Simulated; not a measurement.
# Sb3Cd3AgAu2, r2SCAN: a self-consistent calculation at fixed positions

Program: an electronic-structure code (development build), plane waves with its own PAW datasets. The cell is a stack of two films. It was generated, and needn't be a real material.

## Input

Lengths are in Å, energies in eV and positions fractional. Keys for the starting density, mixing and convergence are left out.

```yaml
crystal:
  lattice:
    - [4.393361, 0.003249, 0.10346]
    - [2.199494, 3.712219, 0.142739]
    - [0.268873, 0.273104, 11.579286]
  atoms:
    - { symbol: Sb, position: [0.970882, 0.375157, 0.085531] }
    - { symbol: Cd, position: [0.673032, 0.000541, 0.24203] }
    - { symbol: Ag, position: [0.32463, 0.685789, 0.162285] }
    - { symbol: Cd, position: [0.611404, 0.93492, 0.474755] }
    - { symbol: Cd, position: [0.913478, 0.257942, 0.777514] }
    - { symbol: Sb, position: [0.278937, 0.581814, 0.63218] }
    - { symbol: Sb, position: [0.62403, 0.883455, 0.939441] }
    - { symbol: Au, position: [0.252632, 0.59563, 0.379389] }
    - { symbol: Au, position: [0.624705, 0.937063, 0.693471] }
kpoints:
  mp_grid: { grid: [5, 5, 2], shift: [0.5, 0.5, 0.0] }
magnetization:
  spin_polarized: false
scf:
  occupations: { method: gaussian, width: 0.2063 }
  lower_state_search: "off"
hamiltonian:
  pseudopotentials: { kind: paw }
  xc: r2scan
basis:
  ecutwfc: 500
```

## Result

- Free energy: -78229.3764 eV per cell, -8692.1529 eV per atom (its zero depends on the PAW datasets)
- Energy extrapolated to zero smearing: -78229.3481 eV per cell
- Valence electrons: 162
- k-points at the start of the run: 26
- Spin: not polarised

Electrons near each atom are the smooth valence density's integral over a sphere (radii in Å: Sb 1.40, Cd 1.40, Ag 1.40, Au 1.40). The spheres may overlap, only waves up to 11 Å⁻¹ are summed, and the values aren't ionic charges.

| Atom | Electrons |
|---|---|
| Sb 1 | 13.40 |
| Cd 2 | 18.97 |
| Ag 3 | 18.52 |
| Cd 4 | 18.99 |
| Cd 5 | 18.93 |
| Sb 6 | 13.40 |
| Sb 7 | 13.25 |
| Au 8 | 18.04 |
| Au 9 | 18.39 |

Long-wave Fourier components of the smooth valence density, as its integral over the cell times exp(-iG·r), in electrons:

| h k l | d, Å | Re | Im |
|---|---|---|---|
| 0 0 1 | 11.560 | -8.89 | -5.89 |
| 0 0 2 | 5.780 | -22.5 | -14.4 |
| 0 0 3 | 3.853 | -4.51 | -18.4 |
| 1 0 0 | 3.778 | -21.4 | 13.3 |
| 1 1 0 | 3.777 | -14.5 | 20.0 |
| 0 1 0 | 3.707 | 15.4 | 21.8 |
| 1 1 1 | 3.661 | 21.2 | -37.4 |
| 1 0 1 | 3.608 | 0.25 | 16.2 |
| 0 1 1 | 3.581 | 11.9 | -6.02 |
| 1 0 -1 | 3.574 | 32.4 | -1.57 |
| 1 1 -1 | 3.524 | -16.1 | -19.0 |
| 0 1 -1 | 3.482 | -22.2 | -17.9 |
| 1 1 2 | 3.260 | -23.1 | -9.71 |
| 0 1 2 | 3.191 | -0.86 | 18.8 |

This state isn't known to be the ground state.
